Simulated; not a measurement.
# MoS2, PBEsol: a self-consistent calculation at fixed positions

Program: an electronic-structure code (development build), plane waves with its own PAW datasets. The cell matches entry 9009148 of the Crystallography Open Database, at 0.990 times its volume per atom.

## Input

Lengths are in Å, energies in eV and positions fractional. Keys for the starting density, mixing and convergence are left out.

```yaml
crystal:
  lattice:
    - [1.57465467, 0.90912388, 6.12919381]
    - [-1.57465467, 0.90912388, 6.12919381]
    - [0.0, -1.81825773, 6.12919381]
  atoms:
    - { symbol: Mo, position: [0.0, 0.0, 0.0] }
    - { symbol: S, position: [0.25, 0.25, 0.25] }
    - { symbol: S, position: [0.417, 0.417, 0.417] }
kpoints:
  mp_grid: { grid: [7, 7, 7], shift: [0.0, 0.0, 0.0] }
magnetization:
  spin_polarized: false
scf:
  occupations: { method: fermi_dirac, width: 0.0429 }
  lower_state_search: "off"
hamiltonian:
  pseudopotentials: { kind: paw }
  xc: pbesol
basis:
  ecutwfc: 420
```

## Result

- Free energy: -6670.1585 eV per cell, -2223.3862 eV per atom (its zero depends on the PAW datasets)
- Energy extrapolated to zero smearing: -6670.1585 eV per cell
- Valence electrons: 26
- k-points at the start of the run: 44
- Spin: not polarised

Electrons near each atom are the smooth valence density's integral over a sphere (radii in Å: Mo 1.40, S 1.32). The spheres may overlap, only waves up to 11 Å⁻¹ are summed, and the values aren't ionic charges.

| Atom | Electrons |
|---|---|
| Mo 1 | 13.05 |
| S 2 | 5.51 |
| S 3 | 5.50 |

Long-wave Fourier components of the smooth valence density, as its integral over the cell times exp(-iG·r), in electrons:

| h k l | d, Å | Re | Im |
|---|---|---|---|
| 1 1 1 | 6.129 | 11.8 | 0.00 |
| 2 2 2 | 3.065 | 2.54 | 0.03 |
| 0 1 0 | 2.698 | 4.99 | -3.20 |
| 1 0 0 | 2.698 | 4.99 | -3.20 |
| 0 0 1 | 2.698 | 4.99 | -3.20 |
| 0 1 1 | 2.615 | 5.57 | 1.72 |
| 1 0 1 | 2.615 | 5.57 | 1.72 |
| 1 1 0 | 2.615 | 5.57 | 1.72 |
| 1 2 1 | 2.346 | 6.35 | 1.28 |
| 2 1 1 | 2.346 | 6.35 | 1.28 |
| 1 1 2 | 2.346 | 6.35 | 1.28 |
| 1 2 2 | 2.191 | 6.03 | -1.77 |
| 2 2 1 | 2.191 | 6.03 | -1.77 |
| 2 1 2 | 2.191 | 6.03 | -1.77 |

This state isn't known to be the ground state.
